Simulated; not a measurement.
# TiRb2Cl6, r2SCAN: a self-consistent calculation at fixed positions

Program: an electronic-structure code (development build), plane waves with its own PAW datasets. The cell is a slab in vacuum. It was generated, and needn't be a real material.

## Input

Lengths are in Å, energies in eV and positions fractional. Keys for the starting density, mixing and convergence are left out.

```yaml
crystal:
  lattice:
    - [7.142093, 0.0, 0.0]
    - [3.571175, 6.228838, 0.0]
    - [0.0, 0.0, 19.94615616]
  atoms:
    - { symbol: Ti, position: [0.187078, 0.162845, 0.50880296] }
    - { symbol: Rb, position: [0.510326, 0.510549, 0.57385273] }
    - { symbol: Rb, position: [0.843936, 0.816644, 0.43161558] }
    - { symbol: Cl, position: [0.490149, 0.004023, 0.56620627] }
    - { symbol: Cl, position: [0.299179, 0.331172, 0.43345483] }
    - { symbol: Cl, position: [0.858889, 0.339363, 0.42614727] }
    - { symbol: Cl, position: [0.016565, 0.998451, 0.57219956] }
    - { symbol: Cl, position: [0.038908, 0.476449, 0.5726787] }
    - { symbol: Cl, position: [0.331172, 0.854263, 0.42625874] }
kpoints:
  mp_grid: { grid: [3, 3, 1], shift: [0.0, 0.5, 0.0] }
magnetization:
  spin_polarized: true
scf:
  occupations: { method: fermi_dirac, width: 0.1244 }
hamiltonian:
  pseudopotentials: { kind: paw }
  xc: r2scan
efield:
  axis: 3
  dipole_correction: true
  amplitude: 0.033
basis:
  ecutwfc: 500
```

## Result

- Free energy: -15579.4257 eV per cell, -1731.0473 eV per atom (its zero depends on the PAW datasets)
- Energy extrapolated to zero smearing: -15579.4244 eV per cell
- Valence electrons: 72
- k-points at the start of the run: 5
- Spin: collinear, with every site's spin moment under 0.01 μB

Electrons near each atom are the smooth valence density's integral over a sphere (radii in Å: Ti 1.40, Rb 1.40, Cl 1.28). The spheres may overlap, only waves up to 11 Å⁻¹ are summed, and the values aren't ionic charges.

| Atom | Electrons |
|---|---|
| Ti 1 | 10.91 |
| Rb 2 | 7.43 |
| Rb 3 | 7.44 |
| Cl 4 | 6.28 |
| Cl 5 | 6.24 |
| Cl 6 | 6.19 |
| Cl 7 | 6.22 |
| Cl 8 | 6.24 |
| Cl 9 | 6.19 |

Long-wave Fourier components of the smooth valence density, as its integral over the cell times exp(-iG·r), in electrons:

| h k l | d, Å | Re | Im |
|---|---|---|---|
| 0 0 1 | 19.946 | -65.0 | 0.72 |
| 0 0 2 | 9.973 | 46.4 | -1.30 |
| 0 0 3 | 6.649 | -22.2 | 1.67 |
| 0 1 0 | 6.229 | 4.71 | -8.39 |
| 1 1 0 | 6.196 | -8.47 | -10.4 |
| 1 0 0 | 6.196 | 5.78 | -11.9 |
| 0 1 1 | 5.946 | -3.76 | 7.74 |
| 0 1 -1 | 5.946 | -5.84 | 8.82 |
| 1 1 1 | 5.917 | 8.39 | 11.4 |
| 1 1 -1 | 5.917 | 8.24 | 8.25 |
| 1 0 1 | 5.917 | -4.21 | 10.1 |
| 1 0 -1 | 5.917 | -6.64 | 12.8 |
| 0 1 2 | 5.283 | 3.11 | -7.21 |
| 0 1 -2 | 5.283 | 6.91 | -8.77 |

This state isn't known to be the ground state.
